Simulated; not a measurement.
# Tl3, PBE: a self-consistent calculation at fixed positions

Program: an electronic-structure code (development build), plane waves with its own PAW datasets. The cell is a crystal's, with a point defect. It was generated, and needn't be a real material.

## Input

Lengths are in Å, energies in eV and positions fractional. Keys for the starting density, mixing and convergence are left out.

```yaml
crystal:
  lattice:
    - [4.904931, 0.076967, -0.10461]
    - [0.076967, 4.731908, 0.228187]
    - [-0.10461, 0.228187, 4.915587]
  atoms:
    - { symbol: Tl, position: [0.996655, 0.532076, 0.509188] }
    - { symbol: Tl, position: [0.510743, 0.007236, 0.480154] }
    - { symbol: Tl, position: [0.500159, 0.522149, 0.014379] }
kpoints:
  mp_grid: { grid: [4, 4, 4], shift: [0.0, 0.5, 0.0] }
magnetization:
  spin_polarized: false
scf:
  occupations: { method: fermi_dirac }
  lower_state_search: "off"
hamiltonian:
  pseudopotentials: { kind: paw }
  xc: pbe
basis:
  ecutwfc: 420
```

## Result

- Free energy: -34331.9286 eV per cell, -11443.9762 eV per atom (its zero depends on the PAW datasets)
- Energy extrapolated to zero smearing: -34331.8878 eV per cell
- Valence electrons: 39
- k-points at the start of the run: 32
- Spin: not polarised

Electrons near each atom are the smooth valence density's integral over a sphere (radii in Å: Tl 1.40). The spheres may overlap, only waves up to 11 Å⁻¹ are summed, and the values aren't ionic charges.

| Atom | Electrons |
|---|---|
| Tl 1 | 11.20 |
| Tl 2 | 11.22 |
| Tl 3 | 11.21 |

Long-wave Fourier components of the smooth valence density, as its integral over the cell times exp(-iG·r), in electrons:

| h k l | d, Å | Re | Im |
|---|---|---|---|
| 1 0 0 | 4.899 | -9.94 | 0.89 |
| 0 0 1 | 4.895 | -9.90 | -1.56 |
| 0 1 0 | 4.714 | -9.47 | 2.86 |
| 0 1 1 | 3.570 | -8.15 | -0.88 |
| 1 0 -1 | 3.543 | -8.14 | -2.90 |
| 1 1 0 | 3.458 | -7.78 | 1.20 |
| 1 0 1 | 3.388 | -7.68 | 1.44 |
| 1 -1 0 | 3.339 | -7.49 | -0.46 |
| 0 1 -1 | 3.244 | -7.33 | 0.55 |
| 1 -1 -1 | 2.894 | 19.4 | 2.36 |
| 1 1 1 | 2.877 | 19.4 | -2.97 |
| 1 1 -1 | 2.775 | 18.7 | -2.57 |
| 1 -1 1 | 2.640 | 17.6 | 1.87 |
| 2 0 0 | 2.450 | 16.0 | -0.51 |

This state isn't known to be the ground state.
